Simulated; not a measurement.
# Al2H6, PBEsol: a self-consistent calculation at fixed positions

Program: an electronic-structure code (development build), plane waves with its own PAW datasets. The cell is strained, with displaced atoms. It was generated, and needn't be a real material.

## Input

Lengths are in Å, energies in eV and positions fractional. Keys for the starting density, mixing and convergence are left out.

```yaml
crystal:
  lattice:
    - [2.245877, 3.876004, 0.053728]
    - [-2.164367, 3.828944, 0.033024]
    - [-0.008831, -2.52395, 3.761206]
  atoms:
    - { symbol: Al, position: [0.991354, 0.023812, 0.005872] }
    - { symbol: Al, position: [0.508978, 0.503156, 0.494316] }
    - { symbol: H, position: [0.874601, 0.600426, 0.732169] }
    - { symbol: H, position: [0.255554, 0.882009, 0.766722] }
    - { symbol: H, position: [0.632201, 0.250126, 0.758624] }
    - { symbol: H, position: [0.131521, 0.373395, 0.242787] }
    - { symbol: H, position: [0.7369, 0.122974, 0.243808] }
    - { symbol: H, position: [0.394337, 0.773793, 0.27702] }
kpoints:
  mp_grid: { grid: [5, 5, 5], shift: [0.5, 0.5, 0.5] }
magnetization:
  spin_polarized: false
scf:
  occupations: { method: fermi_dirac }
  lower_state_search: "off"
hamiltonian:
  pseudopotentials: { kind: paw }
  xc: pbesol
basis:
  ecutwfc: 420
```

## Result

- Free energy: -1142.7243 eV per cell, -142.8405 eV per atom (its zero depends on the PAW datasets)
- Energy extrapolated to zero smearing: -1142.7243 eV per cell
- Valence electrons: 12
- k-points at the start of the run: 63
- Spin: not polarised

Electrons near each atom are the smooth valence density's integral over a sphere (radii in Å: Al 1.40, H 0.66). The spheres may overlap, only waves up to 11 Å⁻¹ are summed, and the values aren't ionic charges.

| Atom | Electrons |
|---|---|
| Al 1 | 2.58 |
| Al 2 | 2.65 |
| H 3 | 0.72 |
| H 4 | 0.73 |
| H 5 | 0.75 |
| H 6 | 0.74 |
| H 7 | 0.75 |
| H 8 | 0.73 |

Long-wave Fourier components of the smooth valence density, as its integral over the cell times exp(-iG·r), in electrons:

| h k l | d, Å | Re | Im |
|---|---|---|---|
| 0 0 1 | 3.789 | -0.04 | -0.05 |
| 1 0 0 | 3.679 | -0.16 | 0.19 |
| 1 1 -1 | 3.622 | -0.06 | -0.06 |
| 0 1 0 | 3.601 | 0.06 | -0.25 |
| 1 1 0 | 3.223 | 1.64 | -0.39 |
| 1 0 -1 | 3.166 | 1.78 | -0.18 |
| 0 1 -1 | 3.150 | 1.76 | -0.16 |
| 1 0 1 | 2.311 | -0.47 | 0.07 |
| 0 1 1 | 2.278 | -0.35 | -0.32 |
| 1 1 -2 | 2.262 | -0.59 | -0.28 |
| 2 1 -1 | 2.239 | -1.76 | -0.08 |
| 1 -1 0 | 2.205 | -1.75 | -0.01 |
| 1 2 -1 | 2.199 | -1.46 | -0.01 |
| 1 1 1 | 1.978 | 0.16 | 0.22 |

This state isn't known to be the ground state.
